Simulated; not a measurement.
# Zr4C4, PBE: a self-consistent calculation at fixed positions

Program: an electronic-structure code (development build), plane waves with its own PAW datasets. The cell is strained, with displaced atoms. It was generated, and needn't be a real material.

## Input

Lengths are in Å, energies in eV and positions fractional. Keys for the starting density, mixing and convergence are left out.

```yaml
crystal:
  lattice:
    - [-2.356293, 8.0e-06, 2.356232]
    - [2.356311, -4.712478, 2.356234]
    - [2.356289, 4.712473, 2.356245]
  atoms:
    - { symbol: Zr, position: [0.00415, 0.00143, 0.995293] }
    - { symbol: Zr, position: [0.0009, 0.493934, 0.492392] }
    - { symbol: Zr, position: [0.498201, 0.002612, 0.493406] }
    - { symbol: Zr, position: [0.484639, 0.491178, 0.986545] }
    - { symbol: C, position: [0.026474, 0.246791, 0.733054] }
    - { symbol: C, position: [0.994306, 0.741192, 0.251651] }
    - { symbol: C, position: [0.482172, 0.25042, 0.255762] }
    - { symbol: C, position: [0.512101, 0.74786, 0.747] }
kpoints:
  mp_grid: { grid: [5, 4, 4], shift: [0.5, 0.0, 0.0] }
magnetization:
  spin_polarized: false
scf:
  occupations: { method: fermi_dirac }
  lower_state_search: "off"
hamiltonian:
  pseudopotentials: { kind: paw }
  xc: pbe
basis:
  ecutwfc: 420
```

## Result

- Free energy: -17745.7793 eV per cell, -2218.2224 eV per atom (its zero depends on the PAW datasets)
- Energy extrapolated to zero smearing: -17745.7625 eV per cell
- Valence electrons: 64
- k-points at the start of the run: 42
- Spin: not polarised

Electrons near each atom are the smooth valence density's integral over a sphere (radii in Å: Zr 1.40, C 1.06). The spheres may overlap, only waves up to 11 Å⁻¹ are summed, and the values aren't ionic charges.

| Atom | Electrons |
|---|---|
| Zr 1 | 10.20 |
| Zr 2 | 10.31 |
| Zr 3 | 10.29 |
| Zr 4 | 10.23 |
| C 5 | 3.86 |
| C 6 | 3.78 |
| C 7 | 3.84 |
| C 8 | 3.79 |

Long-wave Fourier components of the smooth valence density, as its integral over the cell times exp(-iG·r), in electrons:

| h k l | d, Å | Re | Im |
|---|---|---|---|
| 0 1 0 | 5.442 | -0.17 | -1.12 |
| 0 0 1 | 5.441 | -0.63 | 0.21 |
| 0 1 -1 | 4.713 | 0.03 | 0.51 |
| 0 1 1 | 3.332 | 0.02 | 0.10 |
| 1 0 0 | 3.332 | 0.01 | -1.41 |
| 1 -1 0 | 2.842 | 0.86 | 0.20 |
| 1 0 -1 | 2.842 | -0.19 | -0.17 |
| 0 2 -1 | 2.842 | 0.48 | 0.16 |
| 0 1 -2 | 2.842 | 0.41 | 0.01 |
| 1 0 1 | 2.842 | -0.03 | -0.91 |
| 1 1 0 | 2.842 | -1.06 | 0.50 |
| 0 2 0 | 2.721 | 12.3 | 0.34 |
| 1 -1 1 | 2.721 | 12.3 | 1.35 |
| 0 0 2 | 2.721 | 12.3 | 1.80 |

This state isn't known to be the ground state.
